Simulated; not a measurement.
# Br4Ge2S6, a composed functional: a self-consistent calculation at fixed positions

Program: an electronic-structure code (development build), plane waves with its own PAW datasets. The cell is a known structure type with other elements put in, then strained and with its atoms displaced. It was generated, and needn't be a real material.

## Input

Lengths are in Å, energies in eV and positions fractional. Keys for the starting density, mixing and convergence are left out.

```yaml
crystal:
  lattice:
    - [-0.016185, 6.454442, -0.048849]
    - [6.365764, -3.242977, 0.000615]
    - [1.134665, 3.280233, -7.630343]
  atoms:
    - { symbol: Br, position: [0.875612, 0.557466, 0.794731] }
    - { symbol: Br, position: [0.152982, 0.455493, 0.182758] }
    - { symbol: Br, position: [0.282668, 0.191764, 0.65013] }
    - { symbol: Br, position: [0.7054, 0.79021, 0.368306] }
    - { symbol: Ge, position: [0.43244, 0.068073, 0.180944] }
    - { symbol: Ge, position: [0.554398, 0.929387, 0.837575] }
    - { symbol: S, position: [0.744845, 0.011089, 0.987404] }
    - { symbol: S, position: [0.262834, 0.011901, 0.989363] }
    - { symbol: S, position: [0.567992, 0.370147, 0.22434] }
    - { symbol: S, position: [0.405969, 0.63499, 0.780077] }
    - { symbol: S, position: [0.210028, 0.823224, 0.396534] }
    - { symbol: S, position: [0.783089, 0.156838, 0.594475] }
kpoints:
  mp_grid: { grid: [4, 3, 3], shift: [0.5, 0.0, 0.0] }
magnetization:
  spin_polarized: false
scf:
  occupations: { method: fermi_dirac }
  lower_state_search: "off"
hamiltonian:
  pseudopotentials: { kind: paw }
  xc:
    exchange: { pbe: { weight: 1.0, kappa: 0.527, mu: 0.1833 } }
    correlation: pbesol
basis:
  ecutwfc: 420
```

## Result

- Free energy: -24988.0924 eV per cell, -2082.3410 eV per atom (its zero depends on the PAW datasets)
- Energy extrapolated to zero smearing: -24987.8445 eV per cell
- Valence electrons: 92
- k-points at the start of the run: 18
- Spin: not polarised

Electrons near each atom are the smooth valence density's integral over a sphere (radii in Å: Br 1.40, Ge 1.40, S 1.32). The spheres may overlap, only waves up to 11 Å⁻¹ are summed, and the values aren't ionic charges.

| Atom | Electrons |
|---|---|
| Br 1 | 5.76 |
| Br 2 | 5.78 |
| Br 3 | 5.78 |
| Br 4 | 5.77 |
| Ge 5 | 13.90 |
| Ge 6 | 14.23 |
| S 7 | 5.60 |
| S 8 | 5.42 |
| S 9 | 5.27 |
| S 10 | 5.26 |
| S 11 | 5.12 |
| S 12 | 5.02 |

Long-wave Fourier components of the smooth valence density, as its integral over the cell times exp(-iG·r), in electrons:

| h k l | d, Å | Re | Im |
|---|---|---|---|
| 0 0 1 | 7.601 | 12.5 | 0.54 |
| 0 1 0 | 6.283 | 23.4 | 0.51 |
| 1 0 1 | 5.509 | -18.8 | 0.10 |
| 1 -1 0 | 5.488 | -16.6 | -0.13 |
| 1 -1 1 | 5.287 | -23.9 | 0.06 |
| 0 1 1 | 5.252 | 2.88 | 0.06 |
| 1 0 0 | 5.217 | -24.4 | -2.17 |
| 0 1 -1 | 4.517 | 15.1 | -1.19 |
| 1 0 2 | 3.960 | 2.62 | 0.73 |
| 1 -1 -1 | 3.915 | 4.96 | 1.65 |
| 0 0 2 | 3.800 | -16.5 | 2.06 |
| 1 -1 2 | 3.702 | -4.68 | 1.37 |
| 1 0 -1 | 3.648 | -1.80 | -2.09 |
| 1 -2 0 | 3.529 | -3.41 | 0.45 |

This state isn't known to be the ground state.
